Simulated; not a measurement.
# Te4Se2La2, r2SCAN: a self-consistent calculation at fixed positions

Program: an electronic-structure code (development build), plane waves with its own PAW datasets. The cell is strained, with displaced atoms. It was generated, and needn't be a real material.

## Input

Lengths are in Å, energies in eV and positions fractional. Keys for the starting density, mixing and convergence are left out.

```yaml
crystal:
  lattice:
    - [4.302745, -0.061816, 0.040296]
    - [2.334146, -12.902271, -0.035605]
    - [-0.040408, -0.018909, -4.324746]
  atoms:
    - { symbol: Te, position: [0.902847, 0.12649, 0.808903] }
    - { symbol: Te, position: [0.017282, 0.842809, 0.207362] }
    - { symbol: Te, position: [0.566752, 0.858554, 0.818632] }
    - { symbol: Te, position: [0.386583, 0.145195, 0.260369] }
    - { symbol: Se, position: [0.287458, 0.401189, 0.66422] }
    - { symbol: Se, position: [0.664502, 0.588301, 0.238696] }
    - { symbol: La, position: [0.141679, 0.643786, 0.792223] }
    - { symbol: La, position: [0.809762, 0.340509, 0.271691] }
kpoints:
  mp_grid: { grid: [4, 2, 4], shift: [0.5, 0.5, 0.5] }
magnetization:
  spin_polarized: false
scf:
  occupations: { method: cold, width: 0.0681 }
  lower_state_search: "off"
hamiltonian:
  pseudopotentials: { kind: paw }
  xc: r2scan
basis:
  ecutwfc: 500
```

## Result

- Free energy: -51474.8234 eV per cell, -6434.3529 eV per atom (its zero depends on the PAW datasets)
- Energy extrapolated to zero smearing: -51474.8238 eV per cell
- Valence electrons: 118
- k-points at the start of the run: 16
- Spin: not polarised

Electrons near each atom are the smooth valence density's integral over a sphere (radii in Å: Te 1.40, Se 1.40, La 1.40). The spheres may overlap, only waves up to 11 Å⁻¹ are summed, and the values aren't ionic charges.

| Atom | Electrons |
|---|---|
| Te 1 | 14.06 |
| Te 2 | 14.24 |
| Te 3 | 14.20 |
| Te 4 | 14.11 |
| Se 5 | 15.17 |
| Se 6 | 15.14 |
| La 7 | 8.14 |
| La 8 | 8.15 |

Long-wave Fourier components of the smooth valence density, as the integral over the cell of the density times exp(-iG·r), in electrons:

| h k l | d, Å | Re | Im |
|---|---|---|---|
| 0 1 0 | 12.867 | 0.63 | 0.20 |
| 0 2 0 | 6.434 | -6.38 | -0.78 |
| 0 0 1 | 4.324 | 6.73 | -3.51 |
| 0 3 0 | 4.289 | -25.0 | -3.01 |
| 1 1 0 | 4.262 | -3.14 | 4.06 |
| 1 0 0 | 4.222 | -1.88 | 2.06 |
| 0 1 1 | 4.110 | 14.7 | 12.9 |
| 0 1 -1 | 4.088 | 7.94 | 7.77 |
| 1 2 0 | 3.890 | 2.34 | 1.60 |
| 1 -1 0 | 3.801 | 14.3 | 2.00 |
| 0 2 1 | 3.604 | -15.4 | -1.36 |
| 0 2 -1 | 3.574 | 8.04 | -8.39 |
| 1 3 0 | 3.348 | -16.8 | -9.62 |
| 1 -2 0 | 3.255 | -13.9 | 0.13 |

This state isn't known to be the ground state.
